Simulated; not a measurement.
# Ni2MnSb, PBE: a self-consistent calculation at fixed positions

Program: an electronic-structure code (development build), plane waves with its own PAW datasets. The cell matches entry 1538222 of the Crystallography Open Database, at 0.971 times its volume per atom.

## Input

Lengths are in Å, energies in eV and positions fractional. Keys for the starting density, mixing and convergence are left out.

```yaml
crystal:
  lattice:
    - [0.0, 2.971036, 2.971036]
    - [2.971036, 0.0, 2.971036]
    - [2.971036, 2.971036, 0.0]
  atoms:
    - { symbol: Ni, position: [0.25, 0.25, 0.25] }
    - { symbol: Ni, position: [0.75, 0.75, 0.75] }
    - { symbol: Mn, position: [0.5, 0.5, 0.5] }
    - { symbol: Sb, position: [0.0, 0.0, 0.0] }
kpoints:
  mp_grid: { grid: [5, 5, 5], shift: [0.0, 0.0, 0.0] }
magnetization:
  spin_polarized: true
  magnetic_field: 14.36
scf:
  occupations: { method: fermi_dirac }
hamiltonian:
  pseudopotentials: { kind: paw }
  xc: pbe
basis:
  ecutwfc: 420
```

## Result

- Free energy: -22063.0958 eV per cell, -5515.7739 eV per atom (its zero depends on the PAW datasets)
- Energy extrapolated to zero smearing: -22063.0620 eV per cell
- Valence electrons: 66
- k-points at the start of the run: 10
- Spin: collinear
- Total spin moment of the cell: about 3.8 μB

Electrons near each atom are the smooth valence density's integral over a sphere (radii in Å: Ni 1.38, Mn 1.40, Sb 1.40). The spheres may overlap, only waves up to 11 Å⁻¹ are summed, and the values aren't ionic charges. The spin moments are the program's own, from other spheres that don't overlap.

| Atom | Electrons | Spin moment, μB |
|---|---|---|
| Ni 1 | 18.06 | 0.17 |
| Ni 2 | 18.06 | 0.17 |
| Mn 3 | 14.60 | 3.40 |
| Sb 4 | 13.53 | -0.01 |

Long-wave Fourier components of the smooth valence density, as its integral over the cell times exp(-iG·r), in electrons:

| h k l | d, Å | Re | Im |
|---|---|---|---|
| 0 0 1 | 3.431 | -1.40 | 0.00 |
| 0 1 0 | 3.431 | -1.40 | 0.00 |
| 1 0 0 | 3.431 | -1.40 | 0.00 |
| 1 1 1 | 3.431 | -1.40 | 0.00 |
| 0 1 1 | 2.971 | -8.07 | 0.00 |
| 1 0 1 | 2.971 | -8.07 | 0.00 |
| 1 1 0 | 2.971 | -8.07 | 0.00 |
| 1 2 1 | 2.101 | 35.9 | 0.00 |
| 2 1 1 | 2.101 | 35.9 | 0.00 |
| 0 1 -1 | 2.101 | 35.9 | 0.00 |
| 1 0 -1 | 2.101 | 35.9 | 0.00 |
| 1 1 2 | 2.101 | 35.9 | 0.00 |
| 1 -1 0 | 2.101 | 35.9 | 0.00 |
| 0 1 2 | 1.792 | -1.58 | 0.00 |

This state isn't known to be the ground state.
